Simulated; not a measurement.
# HfSn6Fe6, r2SCAN: a self-consistent calculation at fixed positions

Program: an electronic-structure code (development build), plane waves with its own PAW datasets. The cell is a known structure type with other elements put in, then strained and with its atoms displaced. It was generated, and needn't be a real material.

## Input

Lengths are in Å, energies in eV and positions fractional. Keys for the starting density, mixing and convergence are left out.

```yaml
crystal:
  lattice:
    - [5.254134, -0.071112, 0.014307]
    - [-2.688652, 4.63327, 0.028011]
    - [0.022819, 0.064764, 8.456622]
  atoms:
    - { symbol: Hf, position: [0.966848, 0.996387, 0.012254] }
    - { symbol: Sn, position: [0.293138, 0.632095, 0.519546] }
    - { symbol: Sn, position: [0.696326, 0.341854, 0.520459] }
    - { symbol: Sn, position: [0.369304, 0.689568, 0.987507] }
    - { symbol: Sn, position: [0.643862, 0.31595, 0.002171] }
    - { symbol: Sn, position: [0.965631, 0.96305, 0.351784] }
    - { symbol: Sn, position: [0.976274, 0.985527, 0.652041] }
    - { symbol: Fe, position: [0.520181, 0.023723, 0.253203] }
    - { symbol: Fe, position: [0.51119, 0.532246, 0.23101] }
    - { symbol: Fe, position: [0.974082, 0.497059, 0.240735] }
    - { symbol: Fe, position: [0.966754, 0.490595, 0.771673] }
    - { symbol: Fe, position: [0.506003, 0.504572, 0.75062] }
    - { symbol: Fe, position: [0.474432, 0.974033, 0.737387] }
kpoints:
  mp_grid: { grid: [4, 4, 2], shift: [0.5, 0.5, 0.5] }
magnetization:
  spin_polarized: false
scf:
  occupations: { method: gaussian, width: 0.252 }
  lower_state_search: "off"
hamiltonian:
  pseudopotentials: { kind: paw }
  xc: r2scan
basis:
  ecutwfc: 500
```

## Result

- Free energy: -78872.4729 eV per cell, -6067.1133 eV per atom (its zero depends on the PAW datasets)
- Energy extrapolated to zero smearing: -78872.1322 eV per cell
- Valence electrons: 206
- k-points at the start of the run: 16
- Spin: not polarised

Electrons near each atom are the smooth valence density's integral over a sphere (radii in Å: Hf 1.40, Sn 1.40, Fe 1.40). The spheres may overlap, only waves up to 11 Å⁻¹ are summed, and the values aren't ionic charges.

| Atom | Electrons |
|---|---|
| Hf 1 | 23.89 |
| Sn 2 | 12.59 |
| Sn 3 | 12.64 |
| Sn 4 | 12.75 |
| Sn 5 | 12.76 |
| Sn 6 | 12.57 |
| Sn 7 | 12.55 |
| Fe 8 | 15.87 |
| Fe 9 | 15.93 |
| Fe 10 | 15.87 |
| Fe 11 | 16.13 |
| Fe 12 | 16.11 |
| Fe 13 | 16.13 |

Long-wave Fourier components of the smooth valence density, as its integral over the cell times exp(-iG·r), in electrons:

| h k l | d, Å | Re | Im |
|---|---|---|---|
| 0 0 1 | 8.456 | 12.7 | 2.33 |
| 1 -1 0 | 4.614 | -6.76 | 2.64 |
| 0 1 0 | 4.596 | -6.42 | 5.33 |
| 1 0 0 | 4.508 | -6.09 | 14.8 |
| 0 0 2 | 4.228 | -24.7 | -9.49 |
| 0 1 1 | 4.064 | 6.72 | -3.64 |
| 1 -1 -1 | 4.055 | 10.5 | 5.84 |
| 1 -1 1 | 4.046 | 11.3 | 0.16 |
| 0 1 -1 | 4.012 | 8.38 | 3.07 |
| 1 0 1 | 3.999 | 8.43 | 0.84 |
| 1 0 -1 | 3.958 | -1.78 | 6.31 |
| 0 1 2 | 3.136 | 17.2 | -4.29 |
| 1 -1 -2 | 3.122 | 17.8 | 9.62 |
| 1 -1 2 | 3.113 | 18.6 | 2.21 |

This state isn't known to be the ground state.
